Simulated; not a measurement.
# Au2Sb2, PBE: a self-consistent calculation at fixed positions

Program: an electronic-structure code (development build), plane waves with its own PAW datasets. The cell is a known structure type with other elements put in, then strained and with its atoms displaced. It was generated, and needn't be a real material.

## Input

Lengths are in Å, energies in eV and positions fractional. Keys for the starting density, mixing and convergence are left out.

```yaml
crystal:
  lattice:
    - [2.30571, 4.14491, -0.000465]
    - [-2.311307, 4.148141, 0.013419]
    - [-0.022382, 0.012057, 7.476156]
  atoms:
    - { symbol: Au, position: [0.341301, 0.316247, 0.40334] }
    - { symbol: Au, position: [0.668644, 0.67182, 0.887244] }
    - { symbol: Sb, position: [0.344523, 0.369255, 0.981057] }
    - { symbol: Sb, position: [0.663407, 0.692443, 0.517988] }
kpoints:
  mp_grid: { grid: [5, 5, 3], shift: [0.0, 0.5, 0.5] }
magnetization:
  spin_polarized: false
scf:
  occupations: { method: cold, width: 0.043 }
  lower_state_search: "off"
hamiltonian:
  pseudopotentials: { kind: paw }
  xc: pbe
basis:
  ecutwfc: 420
```

## Result

- Free energy: -39266.4310 eV per cell, -9816.6078 eV per atom (its zero depends on the PAW datasets)
- Energy extrapolated to zero smearing: -39266.4311 eV per cell
- Valence electrons: 68
- k-points at the start of the run: 38
- Spin: not polarised

Electrons near each atom are the smooth valence density's integral over a sphere (radii in Å: Au 1.40, Sb 1.40). The spheres may overlap, only waves up to 11 Å⁻¹ are summed, and the values aren't ionic charges.

| Atom | Electrons |
|---|---|
| Au 1 | 17.73 |
| Au 2 | 17.79 |
| Sb 3 | 12.91 |
| Sb 4 | 12.94 |

Long-wave Fourier components of the smooth valence density, as its integral over the cell times exp(-iG·r), in electrons:

| h k l | d, Å | Re | Im |
|---|---|---|---|
| 0 0 1 | 7.476 | -1.08 | 4.52 |
| 1 1 0 | 4.146 | -25.0 | 1.94 |
| 0 1 0 | 4.036 | -23.7 | 1.68 |
| 1 0 0 | 4.032 | -26.4 | 0.74 |
| 0 0 2 | 3.738 | 26.9 | 26.6 |
| 1 1 1 | 3.631 | 18.1 | -1.70 |
| 1 1 -1 | 3.621 | -9.02 | 1.23 |
| 0 1 1 | 3.562 | -18.4 | 0.17 |
| 1 0 -1 | 3.554 | 14.5 | 2.68 |
| 1 0 1 | 3.543 | -13.3 | -0.04 |
| 0 1 -1 | 3.542 | 11.2 | 4.64 |
| 1 1 2 | 2.781 | -12.6 | -7.39 |
| 1 1 -2 | 2.772 | -6.96 | 13.9 |
| 0 1 2 | 2.752 | -7.57 | -10.1 |

This state isn't known to be the ground state.
